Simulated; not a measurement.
# Ca6Si2O2, BLYP: a self-consistent calculation at fixed positions

Program: an electronic-structure code (development build), plane waves with its own PAW datasets. The cell is a known structure type with other elements put in, at an estimated volume. It was generated, and needn't be a real material.

## Input

Lengths are in Å, energies in eV and positions fractional. Keys for the starting density, mixing and convergence are left out.

```yaml
crystal:
  lattice:
    - [-3.348309, 3.348309, 4.735209]
    - [3.348309, -3.348309, 4.735209]
    - [3.348309, 3.348309, -4.735209]
  atoms:
    - { symbol: Ca, position: [0.25, 0.22173, 0.97173] }
    - { symbol: Ca, position: [0.75, 0.77827, 0.02827] }
    - { symbol: Ca, position: [0.26402, 0.26402, 0.5] }
    - { symbol: Ca, position: [0.23598, 0.73598, 0.0] }
    - { symbol: Ca, position: [0.73598, 0.73598, 0.5] }
    - { symbol: Ca, position: [0.76402, 0.26402, 0.0] }
    - { symbol: Si, position: [0.25, 0.74974, 0.49974] }
    - { symbol: Si, position: [0.75, 0.25026, 0.50026] }
    - { symbol: O, position: [0.0, 0.0, 0.0] }
    - { symbol: O, position: [0.5, 0.5, 0.0] }
kpoints:
  mp_grid: { grid: [4, 4, 4], shift: [0.0, 0.0, 0.0] }
magnetization:
  spin_polarized: false
scf:
  occupations: { method: fermi_dirac, width: 0.0887 }
  lower_state_search: "off"
hamiltonian:
  pseudopotentials: { kind: paw }
  xc: blyp
basis:
  ecutwfc: 420
```

## Result

- Free energy: -13364.0768 eV per cell, -1336.4077 eV per atom (its zero depends on the PAW datasets)
- Energy extrapolated to zero smearing: -13364.0720 eV per cell
- Valence electrons: 80
- k-points at the start of the run: 18
- Spin: not polarised

Electrons near each atom are the smooth valence density's integral over a sphere (radii in Å: Ca 1.40, Si 1.40, O 0.95). The spheres may overlap, only waves up to 11 Å⁻¹ are summed, and the values aren't ionic charges.

| Atom | Electrons |
|---|---|
| Ca 1 | 8.55 |
| Ca 2 | 8.55 |
| Ca 3 | 8.55 |
| Ca 4 | 8.55 |
| Ca 5 | 8.55 |
| Ca 6 | 8.55 |
| Si 7 | 3.14 |
| Si 8 | 3.14 |
| O 9 | 5.70 |
| O 10 | 5.70 |

Long-wave Fourier components of the smooth valence density, as its integral over the cell times exp(-iG·r), in electrons:

| h k l | d, Å | Re | Im |
|---|---|---|---|
| 1 -1 0 | 4.735 | 20.4 | 0.00 |
| 0 0 1 | 4.735 | 20.4 | 0.00 |
| 1 1 -1 | 4.735 | 20.2 | 0.00 |
| 1 -1 -1 | 3.348 | -0.26 | 0.00 |
| 1 -1 1 | 3.348 | 0.52 | 0.00 |
| 0 2 -1 | 3.348 | 0.70 | 0.00 |
| 1 1 -2 | 3.348 | 0.70 | 0.00 |
| 2 0 -1 | 3.348 | 0.70 | 0.00 |
| 1 1 0 | 3.348 | 0.70 | 0.00 |
| 1 0 -2 | 2.855 | -3.76 | 0.00 |
| 1 -2 0 | 2.855 | 3.76 | 0.00 |
| 2 -1 -1 | 2.855 | -3.76 | 0.00 |
| 0 1 1 | 2.855 | 3.76 | 0.00 |
| 0 1 -2 | 2.855 | -3.81 | 0.00 |

This state isn't known to be the ground state.
